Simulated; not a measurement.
# Sc2Ge2Nd2, a composed functional: a self-consistent calculation at fixed positions

Program: an electronic-structure code (development build), plane waves with its own PAW datasets. The cell is a known structure type with other elements put in, then strained and with its atoms displaced. It was generated, and needn't be a real material.

## Input

Lengths are in Å, energies in eV and positions fractional. Keys for the starting density, mixing and convergence are left out.

```yaml
crystal:
  lattice:
    - [4.114356, -0.00887, -0.014144]
    - [-0.00887, 4.138832, -0.009009]
    - [-0.026966, -0.017177, 7.8585]
  atoms:
    - { symbol: Sc, position: [0.777782, 0.241778, 0.970431] }
    - { symbol: Sc, position: [0.262838, 0.749231, 0.97303] }
    - { symbol: Ge, position: [0.271959, 0.295649, 0.235223] }
    - { symbol: Ge, position: [0.777454, 0.707336, 0.766183] }
    - { symbol: Nd, position: [0.296468, 0.225662, 0.672887] }
    - { symbol: Nd, position: [0.712553, 0.750652, 0.35845] }
kpoints:
  mp_grid: { grid: [5, 4, 3], shift: [0.0, 0.5, 0.0] }
magnetization:
  spin_polarized: false
scf:
  occupations: { method: fermi_dirac }
  lower_state_search: "off"
hamiltonian:
  pseudopotentials: { kind: paw }
  xc: { exchange: { slater: 0.86, rpw86: 0.14 }, correlation: pbe }
basis:
  ecutwfc: 420
```

## Result

- Free energy: -26800.0135 eV per cell, -4466.6689 eV per atom (its zero depends on the PAW datasets)
- Energy extrapolated to zero smearing: -26799.3956 eV per cell
- Valence electrons: 78
- k-points at the start of the run: 30
- Spin: not polarised

Electrons near each atom are the smooth valence density's integral over a sphere (radii in Å: Sc 1.40, Ge 1.40, Nd 1.40). The spheres may overlap, only waves up to 11 Å⁻¹ are summed, and the values aren't ionic charges.

| Atom | Electrons |
|---|---|
| Sc 1 | 9.86 |
| Sc 2 | 9.85 |
| Ge 3 | 13.01 |
| Ge 4 | 13.32 |
| Nd 5 | 11.65 |
| Nd 6 | 11.51 |

Long-wave Fourier components of the smooth valence density, as its integral over the cell times exp(-iG·r), in electrons:

| h k l | d, Å | Re | Im |
|---|---|---|---|
| 0 0 1 | 7.858 | 8.77 | 4.87 |
| 0 1 0 | 4.139 | -4.51 | 0.15 |
| 1 0 0 | 4.114 | -3.59 | -0.05 |
| 0 0 2 | 3.929 | -14.2 | 6.97 |
| 0 1 -1 | 3.669 | 6.22 | -2.60 |
| 0 1 1 | 3.655 | -7.91 | 0.08 |
| 1 0 -1 | 3.655 | 11.3 | -4.24 |
| 1 0 1 | 3.635 | -5.28 | 1.49 |
| 1 -1 0 | 2.924 | 17.7 | -1.97 |
| 1 1 0 | 2.912 | -18.1 | 1.24 |
| 0 1 -2 | 2.856 | 18.9 | 2.87 |
| 1 0 -2 | 2.851 | 15.8 | 1.20 |
| 0 1 2 | 2.843 | -9.32 | 1.54 |
| 1 0 2 | 2.832 | -12.6 | 2.83 |

This state isn't known to be the ground state.
